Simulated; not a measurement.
# S6Cs4, PBE: a self-consistent calculation at fixed positions

Program: an electronic-structure code (development build), plane waves with its own PAW datasets. The cell is strained, with displaced atoms. It was generated, and needn't be a real material.

## Input

Lengths are in Å, energies in eV and positions fractional. Keys for the starting density, mixing and convergence are left out.

```yaml
crystal:
  lattice:
    - [3.776202, 5.375042, -0.008326]
    - [3.809031, -5.398186, 0.054758]
    - [-0.048834, 0.046776, -7.894557]
  atoms:
    - { symbol: S, position: [0.802786, 0.197733, 0.993887] }
    - { symbol: S, position: [0.21475, 0.804863, 0.504476] }
    - { symbol: Cs, position: [0.107531, 0.901702, 0.031523] }
    - { symbol: Cs, position: [0.882528, 0.079294, 0.526841] }
    - { symbol: S, position: [0.069889, 0.382706, 0.142725] }
    - { symbol: S, position: [0.945462, 0.608868, 0.635465] }
    - { symbol: S, position: [0.62913, 0.955386, 0.151068] }
    - { symbol: S, position: [0.391953, 0.030981, 0.650085] }
    - { symbol: Cs, position: [0.563598, 0.433975, 0.31626] }
    - { symbol: Cs, position: [0.422683, 0.563334, 0.80142] }
kpoints:
  mp_grid: { grid: [3, 3, 3], shift: [0.0, 0.5, 0.0] }
magnetization:
  spin_polarized: false
scf:
  occupations: { method: fermi_dirac }
  lower_state_search: "off"
hamiltonian:
  pseudopotentials: { kind: paw }
  xc: pbe
basis:
  ecutwfc: 420
```

## Result

- Free energy: -28103.1171 eV per cell, -2810.3117 eV per atom (its zero depends on the PAW datasets)
- Energy extrapolated to zero smearing: -28103.1169 eV per cell
- Valence electrons: 72
- k-points at the start of the run: 14
- Spin: not polarised

Electrons near each atom are the smooth valence density's integral over a sphere (radii in Å: S 1.32, Cs 1.40). The spheres may overlap, only waves up to 11 Å⁻¹ are summed, and the values aren't ionic charges.

| Atom | Electrons |
|---|---|
| S 1 | 5.51 |
| S 2 | 5.74 |
| Cs 3 | 6.72 |
| Cs 4 | 6.72 |
| S 5 | 5.36 |
| S 6 | 5.40 |
| S 7 | 5.43 |
| S 8 | 5.62 |
| Cs 9 | 6.70 |
| Cs 10 | 6.70 |

Long-wave Fourier components of the smooth valence density, as its integral over the cell times exp(-iG·r), in electrons:

| h k l | d, Å | Re | Im |
|---|---|---|---|
| 0 0 1 | 7.894 | -0.89 | 0.20 |
| 0 1 0 | 6.219 | 4.54 | 0.79 |
| 1 0 0 | 6.184 | 2.85 | -0.32 |
| 1 -1 0 | 5.386 | -5.35 | 1.44 |
| 0 1 -1 | 4.926 | 6.01 | -2.95 |
| 1 0 -1 | 4.876 | -4.26 | 0.98 |
| 1 0 1 | 4.861 | 6.56 | 0.23 |
| 0 1 1 | 4.846 | -5.65 | -3.28 |
| 1 -1 1 | 4.474 | 2.61 | 5.26 |
| 1 -1 -1 | 4.425 | -1.73 | 7.82 |
| 0 0 2 | 3.947 | 5.42 | -11.7 |
| 1 1 0 | 3.792 | 10.9 | 1.11 |
| 1 1 -1 | 3.435 | -0.66 | -0.33 |
| 1 1 1 | 3.402 | 0.44 | 0.14 |

This state isn't known to be the ground state.
